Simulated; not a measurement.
# La6Si6Br4, a composed functional: a self-consistent calculation at fixed positions

Program: an electronic-structure code (development build), plane waves with its own PAW datasets. The cell is a known structure type with other elements put in, then strained and with its atoms displaced. It was generated, and needn't be a real material.

## Input

Lengths are in Å, energies in eV and positions fractional. Keys for the starting density, mixing and convergence are left out.

```yaml
crystal:
  lattice:
    - [0.055524, 4.316146, 0.142307]
    - [9.22737, -2.038576, -0.226711]
    - [1.687752, -0.335489, -10.512205]
  atoms:
    - { symbol: La, position: [0.668561, 0.349637, 0.84569] }
    - { symbol: La, position: [0.32896, 0.653417, 0.138657] }
    - { symbol: Si, position: [0.097117, 0.173607, 0.723572] }
    - { symbol: Si, position: [0.902553, 0.818842, 0.271074] }
    - { symbol: La, position: [0.439215, 0.939061, 0.821108] }
    - { symbol: La, position: [0.525729, 0.060505, 0.16904] }
    - { symbol: La, position: [0.395972, 0.767114, 0.486995] }
    - { symbol: La, position: [0.612538, 0.219071, 0.513497] }
    - { symbol: Si, position: [0.983526, 0.942196, 0.626199] }
    - { symbol: Si, position: [0.997582, 0.047091, 0.382642] }
    - { symbol: Br, position: [0.295004, 0.607274, 0.875815] }
    - { symbol: Br, position: [0.696554, 0.400491, 0.123127] }
    - { symbol: Si, position: [0.07224, 0.140371, 0.950829] }
    - { symbol: Si, position: [0.936165, 0.877427, 0.046398] }
    - { symbol: Br, position: [0.780858, 0.538536, 0.625419] }
    - { symbol: Br, position: [0.198298, 0.442261, 0.391489] }
kpoints:
  mp_grid: { grid: [4, 2, 2], shift: [0.0, 0.5, 0.0] }
magnetization:
  spin_polarized: false
scf:
  occupations: { method: fermi_dirac }
  lower_state_search: "off"
hamiltonian:
  pseudopotentials: { kind: paw }
  xc: { exchange: r2scan, correlation: pbe }
basis:
  ecutwfc: 500
```

## Result

- Free energy: -52609.1814 eV per cell, -3288.0738 eV per atom (its zero depends on the PAW datasets)
- Energy extrapolated to zero smearing: -52609.1017 eV per cell
- Valence electrons: 118
- k-points at the start of the run: 8
- Spin: not polarised

Electrons near each atom are the smooth valence density's integral over a sphere (radii in Å: La 1.40, Si 1.40, Br 1.40). The spheres may overlap, only waves up to 11 Å⁻¹ are summed, and the values aren't ionic charges.

| Atom | Electrons |
|---|---|
| La 1 | 8.26 |
| La 2 | 8.20 |
| Si 3 | 3.50 |
| Si 4 | 3.44 |
| La 5 | 8.28 |
| La 6 | 8.23 |
| La 7 | 8.14 |
| La 8 | 8.17 |
| Si 9 | 3.35 |
| Si 10 | 3.27 |
| Br 11 | 6.22 |
| Br 12 | 6.19 |
| Si 13 | 3.50 |
| Si 14 | 3.50 |
| Br 15 | 6.27 |
| Br 16 | 6.20 |

Long-wave Fourier components of the smooth valence density, as its integral over the cell times exp(-iG·r), in electrons:

| h k l | d, Å | Re | Im |
|---|---|---|---|
| 0 0 1 | 10.465 | 1.65 | 1.64 |
| 0 1 0 | 9.109 | 2.13 | -0.22 |
| 0 1 1 | 7.564 | 5.36 | 0.48 |
| 0 1 -1 | 6.339 | -5.36 | 1.28 |
| 0 0 2 | 5.232 | 2.78 | -1.17 |
| 0 1 2 | 4.928 | 0.31 | -0.04 |
| 0 2 0 | 4.554 | 3.26 | 0.07 |
| 0 2 1 | 4.475 | 2.90 | 0.03 |
| 1 0 0 | 4.227 | -16.4 | -0.88 |
| 0 1 -2 | 4.226 | -6.32 | 0.30 |
| 1 -1 0 | 4.158 | -17.6 | -0.84 |
| 1 -1 -1 | 4.012 | -8.50 | -0.89 |
| 1 0 -1 | 3.954 | 0.27 | -1.07 |
| 0 2 -1 | 3.930 | 10.6 | -0.97 |

This state isn't known to be the ground state.
